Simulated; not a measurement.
# ZrCaSi2N7, RPBE: a self-consistent calculation at fixed positions

Program: an electronic-structure code (development build), plane waves with its own PAW datasets. The cell is a known structure type with other elements put in, then strained and with its atoms displaced. It was generated, and needn't be a real material.

## Input

Lengths are in Å, energies in eV and positions fractional. Keys for the starting density, mixing and convergence are left out.

```yaml
crystal:
  lattice:
    - [3.493151, 4.45413, 0.058925]
    - [3.647744, -4.576462, -0.031752]
    - [0.971294, -0.065005, -4.751159]
  atoms:
    - { symbol: Zr, position: [0.26681, 0.676818, 0.493468] }
    - { symbol: Ca, position: [0.747101, 0.304577, 0.487792] }
    - { symbol: Si, position: [0.204747, 0.24547, 0.081937] }
    - { symbol: Si, position: [0.78848, 0.826059, 0.91393] }
    - { symbol: "N", position: [0.936372, 0.0528, 0.003168] }
    - { symbol: "N", position: [0.387765, 0.378786, 0.768019] }
    - { symbol: "N", position: [0.610766, 0.621063, 0.220746] }
    - { symbol: "N", position: [0.335765, 0.032348, 0.27172] }
    - { symbol: "N", position: [0.970385, 0.670002, 0.699386] }
    - { symbol: "N", position: [0.120339, 0.384263, 0.322421] }
    - { symbol: "N", position: [0.605661, 0.88294, 0.647514] }
kpoints:
  mp_grid: { grid: [4, 3, 4], shift: [0.0, 0.0, 0.5] }
magnetization:
  spin_polarized: false
scf:
  occupations: { method: fermi_dirac }
  lower_state_search: "off"
hamiltonian:
  pseudopotentials: { kind: paw }
  xc: rpbe
basis:
  ecutwfc: 420
```

## Result

- Free energy: -9985.1054 eV per cell, -907.7369 eV per atom (its zero depends on the PAW datasets)
- Energy extrapolated to zero smearing: -9984.9419 eV per cell
- Valence electrons: 65
- k-points at the start of the run: 24
- Spin: not polarised

Electrons near each atom are the smooth valence density's integral over a sphere (radii in Å: Zr 1.40, Ca 1.40, Si 1.40, N 1.02). The spheres may overlap, only waves up to 11 Å⁻¹ are summed, and the values aren't ionic charges.

| Atom | Electrons |
|---|---|
| Zr 1 | 10.70 |
| Ca 2 | 8.67 |
| Si 3 | 5.85 |
| Si 4 | 5.70 |
| N 5 | 5.10 |
| N 6 | 4.73 |
| N 7 | 4.63 |
| N 8 | 4.70 |
| N 9 | 4.94 |
| N 10 | 5.11 |
| N 11 | 4.70 |

Long-wave Fourier components of the smooth valence density, as its integral over the cell times exp(-iG·r), in electrons:

| h k l | d, Å | Re | Im |
|---|---|---|---|
| 0 1 0 | 5.612 | -5.67 | 2.06 |
| 1 0 0 | 5.454 | -0.56 | -2.85 |
| 0 0 1 | 4.754 | -13.2 | -1.53 |
| 1 -1 0 | 4.513 | -1.94 | 6.23 |
| 0 1 1 | 3.976 | 3.87 | -3.23 |
| 1 0 1 | 3.862 | -0.75 | 2.98 |
| 1 1 0 | 3.500 | 2.10 | 1.19 |
| 1 0 -1 | 3.358 | 7.94 | 1.59 |
| 0 1 -1 | 3.357 | 12.6 | -2.56 |
| 1 -1 -1 | 3.307 | 17.3 | -1.11 |
| 1 -1 1 | 3.240 | 18.8 | 0.04 |
| 1 1 1 | 3.126 | -17.0 | -0.34 |
| 0 2 0 | 2.806 | -3.78 | 0.18 |
| 1 -2 0 | 2.794 | 2.89 | 1.10 |

This state isn't known to be the ground state.
